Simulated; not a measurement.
# K2AlSeAu2, PBEsol: a self-consistent calculation at fixed positions

Program: an electronic-structure code (development build), plane waves with its own PAW datasets. The cell is a crystal's, with a point defect. It was generated, and needn't be a real material.

## Input

Lengths are in Å, energies in eV and positions fractional. Keys for the starting density, mixing and convergence are left out.

```yaml
crystal:
  lattice:
    - [3.191274, 3.981366, -0.009331]
    - [3.183366, -3.975031, 0.005665]
    - [0.003766, 0.012341, -6.547369]
  atoms:
    - { symbol: K, position: [0.428139, 0.614456, 0.774578] }
    - { symbol: K, position: [0.678744, 0.341856, 0.248619] }
    - { symbol: Al, position: [0.728349, 0.220243, 0.78154] }
    - { symbol: Se, position: [0.197453, 0.76023, 0.25294] }
    - { symbol: Au, position: [0.977997, 0.043634, 0.998185] }
    - { symbol: Au, position: [0.956406, 0.013723, 0.448] }
kpoints:
  mp_grid: { grid: [4, 4, 3], shift: [0.0, 0.5, 0.0] }
magnetization:
  spin_polarized: false
scf:
  occupations: { method: fermi_dirac, width: 0.0427 }
  lower_state_search: "off"
hamiltonian:
  pseudopotentials: { kind: paw }
  xc: pbesol
basis:
  ecutwfc: 420
```

## Result

- Free energy: -34994.2448 eV per cell, -5832.3741 eV per atom (its zero depends on the PAW datasets)
- Energy extrapolated to zero smearing: -34994.2335 eV per cell
- Valence electrons: 75
- k-points at the start of the run: 24
- Spin: not polarised

Electrons near each atom are the smooth valence density's integral over a sphere (radii in Å: K 1.40, Al 1.40, Se 1.40, Au 1.40). The spheres may overlap, only waves up to 11 Å⁻¹ are summed, and the values aren't ionic charges.

| Atom | Electrons |
|---|---|
| K 1 | 7.88 |
| K 2 | 7.97 |
| Al 3 | 2.23 |
| Se 4 | 15.11 |
| Au 5 | 17.96 |
| Au 6 | 17.88 |

Long-wave Fourier components of the smooth valence density, as its integral over the cell times exp(-iG·r), in electrons:

| h k l | d, Å | Re | Im |
|---|---|---|---|
| 0 0 1 | 6.547 | 2.26 | -18.0 |
| 1 0 0 | 4.980 | 25.9 | -1.59 |
| 0 1 0 | 4.970 | 23.2 | 5.09 |
| 1 -1 0 | 3.978 | 12.7 | 6.49 |
| 1 0 1 | 3.970 | -3.38 | -12.8 |
| 0 1 -1 | 3.962 | -4.64 | 3.51 |
| 1 0 -1 | 3.957 | 3.73 | 9.58 |
| 0 1 1 | 3.956 | 3.71 | -8.67 |
| 1 -1 1 | 3.405 | -12.3 | 13.4 |
| 1 -1 -1 | 3.394 | 13.7 | -9.79 |
| 0 0 2 | 3.274 | 0.00 | 10.2 |
| 1 1 0 | 3.187 | 46.1 | 1.76 |
| 1 1 1 | 2.867 | 5.29 | -16.9 |
| 1 1 -1 | 2.865 | -2.59 | 9.46 |

This state isn't known to be the ground state.
